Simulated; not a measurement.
# Ni2SrSb2H4FeNa2, PBE: a self-consistent calculation at fixed positions

Program: an electronic-structure code (development build), plane waves with its own PAW datasets. The cell is a stack of two films. It was generated, and needn't be a real material.

## Input

Lengths are in Å, energies in eV and positions fractional. Keys for the starting density, mixing and convergence are left out.

```yaml
crystal:
  lattice:
    - [5.402742, -0.002751, 0.000923]
    - [1.855524, 4.113379, 0.009558]
    - [0.001465, 0.019128, 8.530974]
  atoms:
    - { symbol: Ni, position: [0.606647, 0.630812, 0.193182] }
    - { symbol: Ni, position: [0.792137, 0.023351, 0.425115] }
    - { symbol: Sr, position: [0.022048, 0.902383, 0.069962] }
    - { symbol: Sb, position: [0.437024, 0.192457, 0.230109] }
    - { symbol: Sb, position: [0.001527, 0.403186, 0.396702] }
    - { symbol: H, position: [0.458072, 0.665242, 0.638691] }
    - { symbol: H, position: [0.005908, 0.037405, 0.64915] }
    - { symbol: H, position: [0.862009, 0.896717, 0.842015] }
    - { symbol: H, position: [0.267384, 0.460109, 0.838668] }
    - { symbol: Fe, position: [0.115317, 0.817866, 0.73897] }
    - { symbol: Na, position: [0.482032, 0.119588, 0.66027] }
    - { symbol: Na, position: [0.793338, 0.457194, 0.856268] }
kpoints:
  mp_grid: { grid: [4, 5, 2], shift: [0.5, 0.0, 0.0] }
magnetization:
  spin_polarized: true
scf:
  occupations: { method: methfessel_paxton, width: 0.1148 }
hamiltonian:
  pseudopotentials: { kind: paw }
  xc: pbe
basis:
  ecutwfc: 420
```

## Result

- Free energy: -35706.0263 eV per cell, -2975.5022 eV per atom (its zero depends on the PAW datasets)
- Energy extrapolated to zero smearing: -35706.0272 eV per cell
- Valence electrons: 114
- k-points at the start of the run: 20
- Spin: collinear
- Total spin moment of the cell: about -1.8 μB

Electrons near each atom are the smooth valence density's integral over a sphere (radii in Å: Ni 1.38, Sr 1.40, Sb 1.40, H 0.66, Fe 1.40, Na 1.40). The spheres may overlap, only waves up to 11 Å⁻¹ are summed, and the values aren't ionic charges. The spin moments are the program's own, from other spheres that don't overlap.

| Atom | Electrons | Spin moment, μB |
|---|---|---|
| Ni 1 | 17.75 | -0.01 |
| Ni 2 | 17.71 | -0.02 |
| Sr 3 | 8.19 | -0.01 |
| Sb 4 | 13.49 | 0.00 |
| Sb 5 | 13.30 | -0.01 |
| H 6 | 0.62 | 0.03 |
| H 7 | 1.04 | 0.01 |
| H 8 | 0.76 | 0.01 |
| H 9 | 0.66 | 0.00 |
| Fe 10 | 16.24 | -0.96 |
| Na 11 | 8.43 | 0.00 |
| Na 12 | 8.35 | 0.00 |

Long-wave Fourier components of the smooth valence density, as its integral over the cell times exp(-iG·r), in electrons:

| h k l | d, Å | Re | Im |
|---|---|---|---|
| 0 0 1 | 8.531 | -11.2 | -17.7 |
| 1 0 0 | 4.926 | 4.79 | 16.7 |
| 1 0 -1 | 4.269 | -23.0 | -21.7 |
| 0 0 2 | 4.266 | -25.8 | 3.94 |
| 1 0 1 | 4.263 | 7.87 | 10.4 |
| 0 1 0 | 4.114 | 8.71 | 1.98 |
| 1 1 0 | 4.091 | 3.83 | 6.71 |
| 0 1 1 | 3.712 | -22.0 | 19.5 |
| 0 1 -1 | 3.699 | -3.96 | 5.99 |
| 1 1 1 | 3.693 | 0.38 | -1.07 |
| 1 1 -1 | 3.684 | 13.5 | -28.9 |
| 1 0 -2 | 3.227 | 32.8 | -13.7 |
| 1 0 2 | 3.222 | 3.04 | 35.8 |
| 0 1 2 | 2.968 | 19.1 | -13.7 |

This state isn't known to be the ground state.
